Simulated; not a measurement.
# Cd8Se8, a composed functional: a self-consistent calculation at fixed positions

Program: an electronic-structure code (development build), plane waves with its own PAW datasets. The cell is a slab in vacuum. It was generated, and needn't be a real material.

## Input

Lengths are in Å, energies in eV and positions fractional. Keys for the starting density, mixing and convergence are left out.

```yaml
crystal:
  lattice:
    - [7.054373, 0.0, 0.0]
    - [0.047215, 4.373861, 0.0]
    - [0.0, 0.0, 26.397384]
  atoms:
    - { symbol: Cd, position: [0.012133, 0.778362, 0.018185] }
    - { symbol: Cd, position: [0.006174, 0.295946, 0.165471] }
    - { symbol: Cd, position: [0.997244, 0.790698, 0.307277] }
    - { symbol: Cd, position: [0.000316, 0.269768, 0.446919] }
    - { symbol: Cd, position: [0.496017, 0.746066, 0.119771] }
    - { symbol: Cd, position: [0.472693, 0.268382, 0.257165] }
    - { symbol: Cd, position: [0.520182, 0.778885, 0.403548] }
    - { symbol: Cd, position: [0.507148, 0.289279, 0.535867] }
    - { symbol: Se, position: [0.368468, 0.709531, 0.024039] }
    - { symbol: Se, position: [0.382167, 0.254567, 0.162753] }
    - { symbol: Se, position: [0.367969, 0.769399, 0.306831] }
    - { symbol: Se, position: [0.372184, 0.330278, 0.45394] }
    - { symbol: Se, position: [0.8787, 0.752817, 0.114805] }
    - { symbol: Se, position: [0.885726, 0.261774, 0.25977] }
    - { symbol: Se, position: [0.882043, 0.807644, 0.40138] }
    - { symbol: Se, position: [0.890532, 0.323369, 0.544045] }
kpoints:
  mp_grid: { grid: [3, 4, 1], shift: [0.5, 0.5, 0.0] }
magnetization:
  spin_polarized: false
scf:
  occupations: { method: fermi_dirac }
  lower_state_search: "off"
hamiltonian:
  pseudopotentials: { kind: paw }
  xc: { exchange: r2scan, correlation: pbe }
basis:
  ecutwfc: 500
```

## Result

- Free energy: -109970.4988 eV per cell, -6873.1562 eV per atom (its zero depends on the PAW datasets)
- Energy extrapolated to zero smearing: -109970.4693 eV per cell
- Valence electrons: 288
- k-points at the start of the run: 6
- Spin: not polarised

Electrons near each atom are the smooth valence density's integral over a sphere (radii in Å: Cd 1.40, Se 1.40). The spheres may overlap, only waves up to 11 Å⁻¹ are summed, and the values aren't ionic charges.

| Atom | Electrons |
|---|---|
| Cd 1 | 18.55 |
| Cd 2 | 18.67 |
| Cd 3 | 18.73 |
| Cd 4 | 18.72 |
| Cd 5 | 18.70 |
| Cd 6 | 18.65 |
| Cd 7 | 18.63 |
| Cd 8 | 18.65 |
| Se 9 | 14.95 |
| Se 10 | 15.19 |
| Se 11 | 15.12 |
| Se 12 | 15.21 |
| Se 13 | 15.09 |
| Se 14 | 15.11 |
| Se 15 | 15.20 |
| Se 16 | 14.88 |

Long-wave Fourier components of the smooth valence density, as its integral over the cell times exp(-iG·r), in electrons:

| h k l | d, Å | Re | Im |
|---|---|---|---|
| 0 0 1 | 26.397 | -32.1 | -151 |
| 0 0 2 | 13.199 | 30.4 | -11.4 |
| 0 0 3 | 8.799 | -23.8 | -29.3 |
| 1 0 0 | 7.054 | 3.44 | -5.33 |
| 1 0 1 | 6.815 | 1.76 | -19.6 |
| 1 0 -1 | 6.815 | 14.9 | -14.8 |
| 0 0 4 | 6.599 | 17.4 | -9.89 |
| 1 0 2 | 6.221 | 3.53 | 5.71 |
| 1 0 -2 | 6.221 | -1.03 | -6.38 |
| 1 0 3 | 5.504 | 11.1 | -12.6 |
| 1 0 -3 | 5.504 | 17.3 | -8.08 |
| 0 0 5 | 5.279 | -6.04 | -2.11 |
| 1 0 4 | 4.819 | 11.4 | -13.6 |
| 1 0 -4 | 4.819 | -1.57 | -19.4 |

This state isn't known to be the ground state.
